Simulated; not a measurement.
# Ru2Mo, PBEsol with spin-orbit coupling: a self-consistent calculation at fixed positions

Program: an electronic-structure code (development build), plane waves with its own PAW datasets. The cell is a known structure type with other elements put in, at an estimated volume. It was generated, and needn't be a real material.

## Input

Lengths are in Å, energies in eV and positions fractional. Keys for the starting density, mixing and convergence are left out.

```yaml
crystal:
  lattice:
    - [0.0, 3.314644, 0.0]
    - [3.314644, 0.0, 0.0]
    - [1.657322, 1.657322, -4.252366]
  atoms:
    - { symbol: Ru, position: [0.333, 0.333, 0.334], spin: 2, spin_axis: [0.34133, 0.34133, -0.87578] }
    - { symbol: Ru, position: [0.667, 0.667, 0.666], spin: 2, spin_axis: [0.34133, 0.34133, -0.87578] }
    - { symbol: Mo, position: [0.0, 0.0, 0.0], spin: 2, spin_axis: [0.34133, 0.34133, -0.87578] }
kpoints:
  mp_grid: { grid: [6, 6, 4], shift: [0.0, 0.0, 0.0] }
magnetization:
  noncollinear: true
  spin_orbit: true
scf:
  occupations: { method: fermi_dirac }
hamiltonian:
  pseudopotentials: { kind: paw_fr }
  xc: pbesol
basis:
  ecutwfc: 420
```

## Result

- Free energy: -16533.3967 eV per cell, -5511.1322 eV per atom (its zero depends on the PAW datasets)
- Energy extrapolated to zero smearing: -16533.3103 eV per cell
- Valence electrons: 46
- k-points at the start of the run: 47
- Spin: spinor wavefunctions
- Total spin moment of the cell: about (0.5, 0.5, -0.1) μB

Electrons near each atom are the smooth valence density's integral over a sphere (radii in Å: Ru 1.40, Mo 1.40). The spheres may overlap, only waves up to 11 Å⁻¹ are summed, and the values aren't ionic charges. The spin moments are the program's own, under a smooth weight round each atom that overlaps its neighbours', so an atom can show some of a neighbour's spin and they needn't add up to the total.

| Atom | Electrons | Spin moment (x, y, z), μB |
|---|---|---|
| Ru 1 | 15.18 | 0.20, 0.20, -0.02 |
| Ru 2 | 15.18 | 0.20, 0.20, -0.02 |
| Mo 3 | 12.64 | 0.00, 0.00, 0.00 |

Long-wave Fourier components of the smooth valence density, as its integral over the cell times exp(-iG·r), in electrons:

| h k l | d, Å | Re | Im |
|---|---|---|---|
| 0 0 1 | 4.252 | -2.17 | 0.00 |
| 0 1 0 | 3.088 | -1.95 | 0.00 |
| 1 0 0 | 3.088 | -1.95 | 0.00 |
| 0 1 1 | 3.088 | -1.95 | 0.00 |
| 1 0 1 | 3.088 | -1.95 | 0.00 |
| 1 1 1 | 2.344 | 20.2 | 0.00 |
| 1 -1 0 | 2.344 | 20.2 | 0.00 |
| 0 1 2 | 2.154 | 17.7 | 0.00 |
| 0 1 -1 | 2.154 | 17.7 | 0.00 |
| 1 0 2 | 2.154 | 17.7 | 0.00 |
| 1 0 -1 | 2.154 | 17.7 | 0.00 |
| 0 0 2 | 2.126 | -1.52 | 0.00 |
| 1 1 0 | 2.053 | -1.49 | 0.00 |
| 1 -1 1 | 2.053 | -1.49 | 0.00 |

This state isn't known to be the ground state.
